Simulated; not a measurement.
# Bi2Na6, a composed functional: a self-consistent calculation at fixed positions

Program: an electronic-structure code (development build), plane waves with its own PAW datasets. The cell is strained, with displaced atoms. It was generated, and needn't be a real material.

## Input

Lengths are in Å, energies in eV and positions fractional. Keys for the starting density, mixing and convergence are left out.

```yaml
crystal:
  lattice:
    - [5.365472, -0.003741, 0.010515]
    - [-2.685976, 4.699123, 0.01359]
    - [0.018635, 0.038568, 9.57294]
  atoms:
    - { symbol: Bi, position: [0.312938, 0.661242, 0.249102] }
    - { symbol: Bi, position: [0.674869, 0.358273, 0.75136] }
    - { symbol: Na, position: [0.014834, 0.960214, 0.235849] }
    - { symbol: Na, position: [0.005911, 0.00719, 0.753328] }
    - { symbol: Na, position: [0.322887, 0.66968, 0.588206] }
    - { symbol: Na, position: [0.632363, 0.28386, 0.086936] }
    - { symbol: Na, position: [0.374848, 0.67642, 0.914553] }
    - { symbol: Na, position: [0.666317, 0.333667, 0.404529] }
kpoints:
  mp_grid: { grid: [4, 4, 2], shift: [0.0, 0.0, 0.5] }
magnetization:
  spin_polarized: false
scf:
  occupations: { method: gaussian, width: 0.1051 }
  lower_state_search: "off"
hamiltonian:
  pseudopotentials: { kind: paw }
  xc: { exchange: pbe, correlation: pbe }
basis:
  ecutwfc: 420
```

## Result

- Free energy: -33714.3939 eV per cell, -4214.2992 eV per atom (its zero depends on the PAW datasets)
- Energy extrapolated to zero smearing: -33714.3939 eV per cell
- Valence electrons: 84
- k-points at the start of the run: 16
- Spin: not polarised

Electrons near each atom are the smooth valence density's integral over a sphere (radii in Å: Bi 1.40, Na 1.40). The spheres may overlap, only waves up to 11 Å⁻¹ are summed, and the values aren't ionic charges.

| Atom | Electrons |
|---|---|
| Bi 1 | 12.96 |
| Bi 2 | 12.94 |
| Na 3 | 8.33 |
| Na 4 | 8.30 |
| Na 5 | 8.24 |
| Na 6 | 8.26 |
| Na 7 | 8.25 |
| Na 8 | 8.24 |

Long-wave Fourier components of the smooth valence density, as its integral over the cell times exp(-iG·r), in electrons:

| h k l | d, Å | Re | Im |
|---|---|---|---|
| 0 0 1 | 9.573 | 1.47 | -0.36 |
| 0 0 2 | 4.786 | -25.0 | -0.75 |
| 0 1 0 | 4.697 | -10.8 | 1.82 |
| 1 -1 0 | 4.662 | -11.5 | -2.99 |
| 1 0 0 | 4.656 | -12.1 | -1.37 |
| 0 1 1 | 4.230 | 8.01 | -2.07 |
| 0 1 -1 | 4.204 | -2.67 | 0.91 |
| 1 0 1 | 4.199 | -9.26 | 0.10 |
| 1 -1 -1 | 4.192 | -0.66 | -2.44 |
| 1 -1 1 | 4.190 | 3.92 | 3.96 |
| 1 0 -1 | 4.175 | 4.86 | 0.88 |
| 0 1 2 | 3.366 | -8.15 | -4.24 |
| 1 0 2 | 3.350 | -16.0 | -1.02 |
| 1 -1 -2 | 3.341 | -10.3 | 2.88 |

This state isn't known to be the ground state.
